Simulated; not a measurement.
# I6Ga2, PBEsol with spin-orbit coupling: a self-consistent calculation at fixed positions

Program: an electronic-structure code (development build), plane waves with its own PAW datasets. The cell is a known structure type with other elements put in, then strained and with its atoms displaced. It was generated, and needn't be a real material.

## Input

Lengths are in Å, energies in eV and positions fractional. Keys for the starting density, mixing and convergence are left out.

```yaml
crystal:
  lattice:
    - [7.10274, 0.100898, -0.010431]
    - [-3.46399, 6.239343, 0.018707]
    - [-3.533055, 2.062296, 7.450417]
  atoms:
    - { symbol: I, position: [0.40515, 0.249372, 0.256152] }
    - { symbol: I, position: [0.754917, 0.905448, 0.247145] }
    - { symbol: I, position: [0.092328, 0.589295, 0.262347] }
    - { symbol: I, position: [0.606332, 0.756395, 0.746867] }
    - { symbol: I, position: [0.244279, 0.092491, 0.739309] }
    - { symbol: I, position: [0.906085, 0.401318, 0.746324] }
    - { symbol: Ga, position: [0.05466, 0.947583, 0.16348] }
    - { symbol: Ga, position: [0.951635, 0.045731, 0.850747] }
kpoints:
  mp_grid: { grid: [3, 3, 3], shift: [0.5, 0.0, 0.5] }
magnetization:
  noncollinear: true
  spin_orbit: true
scf:
  occupations: { method: fermi_dirac }
hamiltonian:
  pseudopotentials: { kind: paw_fr }
  xc: pbesol
basis:
  ecutwfc: 420
```

## Result

- Free energy: -52099.7311 eV per cell, -6512.4664 eV per atom (its zero depends on the PAW datasets)
- Energy extrapolated to zero smearing: -52099.6509 eV per cell
- Valence electrons: 128
- k-points at the start of the run: 14
- Spin: spinor wavefunctions, with every site's spin moment under 0.01 μB

Electrons near each atom are the smooth valence density's integral over a sphere (radii in Å: I 1.40, Ga 1.40). The spheres may overlap, only waves up to 11 Å⁻¹ are summed, and the values aren't ionic charges.

| Atom | Electrons |
|---|---|
| I 1 | 15.08 |
| I 2 | 15.13 |
| I 3 | 15.09 |
| I 4 | 15.09 |
| I 5 | 15.09 |
| I 6 | 15.09 |
| Ga 7 | 12.44 |
| Ga 8 | 12.38 |

Long-wave Fourier components of the smooth valence density, as its integral over the cell times exp(-iG·r), in electrons:

| h k l | d, Å | Re | Im |
|---|---|---|---|
| 0 0 1 | 7.441 | 10.1 | -0.56 |
| 0 1 0 | 6.045 | 22.7 | -0.12 |
| 1 0 0 | 6.026 | 23.7 | 0.54 |
| 1 -1 -1 | 5.900 | 22.5 | 1.01 |
| 0 1 1 | 5.489 | 21.3 | 1.16 |
| 1 0 -1 | 5.460 | 21.3 | 1.59 |
| 1 -1 0 | 5.349 | 22.4 | -0.40 |
| 0 1 -1 | 4.165 | 3.39 | -0.06 |
| 1 0 1 | 4.164 | 1.26 | 1.77 |
| 1 -1 -2 | 4.130 | 0.66 | 2.21 |
| 0 0 2 | 3.720 | -78.4 | 0.40 |
| 1 1 0 | 3.655 | -15.7 | 0.41 |
| 0 1 2 | 3.648 | -2.89 | -2.20 |
| 1 0 -2 | 3.635 | -3.73 | -1.63 |

This state isn't known to be the ground state.
